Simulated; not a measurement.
# NiCa3O6, r2SCAN: a self-consistent calculation at fixed positions

Program: an electronic-structure code (development build), plane waves with its own PAW datasets. The cell is a known structure type with other elements put in, then strained and with its atoms displaced. It was generated, and needn't be a real material.

## Input

Lengths are in Å, energies in eV and positions fractional. Keys for the starting density, mixing and convergence are left out.

```yaml
crystal:
  lattice:
    - [3.43724, 0.033713, -0.015413]
    - [-0.031575, 5.232434, -0.079908]
    - [-1.500908, -0.232687, 6.433588]
  atoms:
    - { symbol: Ni, position: [0.017641, 0.989644, 0.974249] }
    - { symbol: Ca, position: [0.382196, 0.497575, 0.184076] }
    - { symbol: Ca, position: [0.586844, 0.535281, 0.7466] }
    - { symbol: O, position: [0.160318, 0.289162, 0.902541] }
    - { symbol: O, position: [0.795507, 0.714063, 0.135263] }
    - { symbol: O, position: [0.550383, 0.678485, 0.493515] }
    - { symbol: O, position: [0.485125, 0.248382, 0.510685] }
    - { symbol: O, position: [0.127172, 0.762216, 0.793389] }
    - { symbol: O, position: [0.87956, 0.206347, 0.20009] }
    - { symbol: Ca, position: [0.02585, 0.025156, 0.50913] }
kpoints:
  mp_grid: { grid: [5, 4, 3], shift: [0.0, 0.0, 0.5] }
magnetization:
  spin_polarized: false
scf:
  occupations: { method: fermi_dirac, width: 0.0159 }
  lower_state_search: "off"
hamiltonian:
  pseudopotentials: { kind: paw }
  xc: r2scan
basis:
  ecutwfc: 500
```

## Result

- Free energy: -14720.1333 eV per cell, -1472.0133 eV per atom (its zero depends on the PAW datasets)
- Energy extrapolated to zero smearing: -14720.1285 eV per cell
- Valence electrons: 84
- k-points at the start of the run: 31
- Spin: not polarised

Electrons near each atom are the smooth valence density's integral over a sphere (radii in Å: Ni 1.38, Ca 1.40, O 0.95). The spheres may overlap, only waves up to 11 Å⁻¹ are summed, and the values aren't ionic charges.

| Atom | Electrons |
|---|---|
| Ni 1 | 18.45 |
| Ca 2 | 9.27 |
| Ca 3 | 9.55 |
| O 4 | 5.68 |
| O 5 | 5.62 |
| O 6 | 5.63 |
| O 7 | 5.65 |
| O 8 | 5.74 |
| O 9 | 5.54 |
| Ca 10 | 8.95 |

Long-wave Fourier components of the smooth valence density, as its integral over the cell times exp(-iG·r), in electrons:

| h k l | d, Å | Re | Im |
|---|---|---|---|
| 0 0 1 | 6.423 | 11.5 | 3.06 |
| 0 1 0 | 5.227 | 5.06 | 1.10 |
| 0 1 -1 | 4.155 | 10.4 | -0.07 |
| 0 1 1 | 3.960 | 1.98 | 3.22 |
| 1 0 0 | 3.344 | 11.5 | -2.03 |
| 1 0 -1 | 3.295 | 14.6 | -5.18 |
| 0 0 2 | 3.211 | 11.5 | -1.78 |
| 1 -1 0 | 2.826 | 32.7 | -0.11 |
| 1 1 -1 | 2.810 | 1.77 | -1.52 |
| 1 1 0 | 2.807 | 24.5 | -2.84 |
| 0 1 -2 | 2.798 | 21.0 | -10.9 |
| 1 -1 -1 | 2.766 | -0.15 | 0.12 |
| 1 0 1 | 2.719 | 23.4 | -1.50 |
| 0 1 2 | 2.678 | 24.5 | 3.10 |

This state isn't known to be the ground state.
